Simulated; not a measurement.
# VF3K, r2SCAN0: a self-consistent calculation at fixed positions

Program: an electronic-structure code (development build), plane waves with its own PAW datasets. The cell is strained, with displaced atoms. It was generated, and needn't be a real material.

## Input

Lengths are in Å, energies in eV and positions fractional. Keys for the starting density, mixing and convergence are left out.

```yaml
crystal:
  lattice:
    - [4.004681, -0.16366, -0.052174]
    - [-0.16366, 3.969189, -0.0953]
    - [-0.052174, -0.0953, 4.179319]
  atoms:
    - { symbol: V, position: [0.508235, 0.5093, 0.486026], spin: 2.0 }
    - { symbol: F, position: [0.505314, 0.504641, 0.997066] }
    - { symbol: F, position: [0.997182, 0.490162, 0.487134] }
    - { symbol: F, position: [0.509317, 0.988808, 0.49369] }
    - { symbol: K, position: [0.984043, 0.003141, 0.004922] }
kpoints:
  mp_grid: { grid: [3, 3, 3], shift: [0, 0, 0] }
magnetization:
  spin_polarized: true
scf:
  occupations: { method: fermi_dirac }
hamiltonian:
  pseudopotentials: { kind: paw }
  xc: r2scan0
basis:
  ecutwfc: 500
```

## Result

The hybrid ran on the mesh above. Its free energy and density were then corrected to a 5×5×4 mesh, by adding the change that an r2SCAN run showed between the two meshes.

- Free energy: -6893.3285 eV per cell, -1378.6657 eV per atom (its zero depends on the PAW datasets)
- Valence electrons: 43
- k-points at the start of the run: 14
- Spin: collinear
- Total spin moment of the cell: about 3.0 μB

Electrons near each atom are the smooth valence density's integral over a sphere (radii in Å: V 1.40, F 0.96, K 1.40). The spheres may overlap, only waves up to 11 Å⁻¹ are summed, and the values aren't ionic charges. The spin moments are the program's own, from other spheres that don't overlap.

| Atom | Electrons | Spin moment, μB |
|---|---|---|
| V 1 | 12.63 | 2.13 |
| F 2 | 6.80 | 0.03 |
| F 3 | 6.82 | 0.04 |
| F 4 | 6.84 | 0.04 |
| K 5 | 7.84 | 0.00 |

Long-wave Fourier components of the smooth valence density, as its integral over the cell times exp(-iG·r), in electrons:

| h k l | d, Å | Re | Im |
|---|---|---|---|
| 0 0 1 | 4.175 | -9.85 | -1.72 |
| 1 0 0 | 3.993 | -9.81 | 1.82 |
| 0 1 0 | 3.956 | -9.76 | 0.68 |
| 0 1 -1 | 2.943 | 7.68 | -1.18 |
| 1 -1 0 | 2.935 | 7.76 | 1.58 |
| 1 0 -1 | 2.928 | 7.59 | -0.42 |
| 1 0 1 | 2.845 | 7.52 | 0.07 |
| 0 1 1 | 2.804 | 7.37 | 0.23 |
| 1 1 0 | 2.701 | 7.06 | -1.30 |
| 1 -1 1 | 2.418 | 11.3 | -0.52 |
| 1 -1 -1 | 2.384 | 11.0 | -0.34 |
| 1 1 -1 | 2.324 | 11.0 | 1.27 |
| 1 1 1 | 2.215 | 10.3 | 1.07 |
| 0 0 2 | 2.087 | 21.8 | 2.05 |

This state isn't known to be the ground state. A hybrid can settle in a wrong state on a partly filled d or f shell, so these values are doubtful.
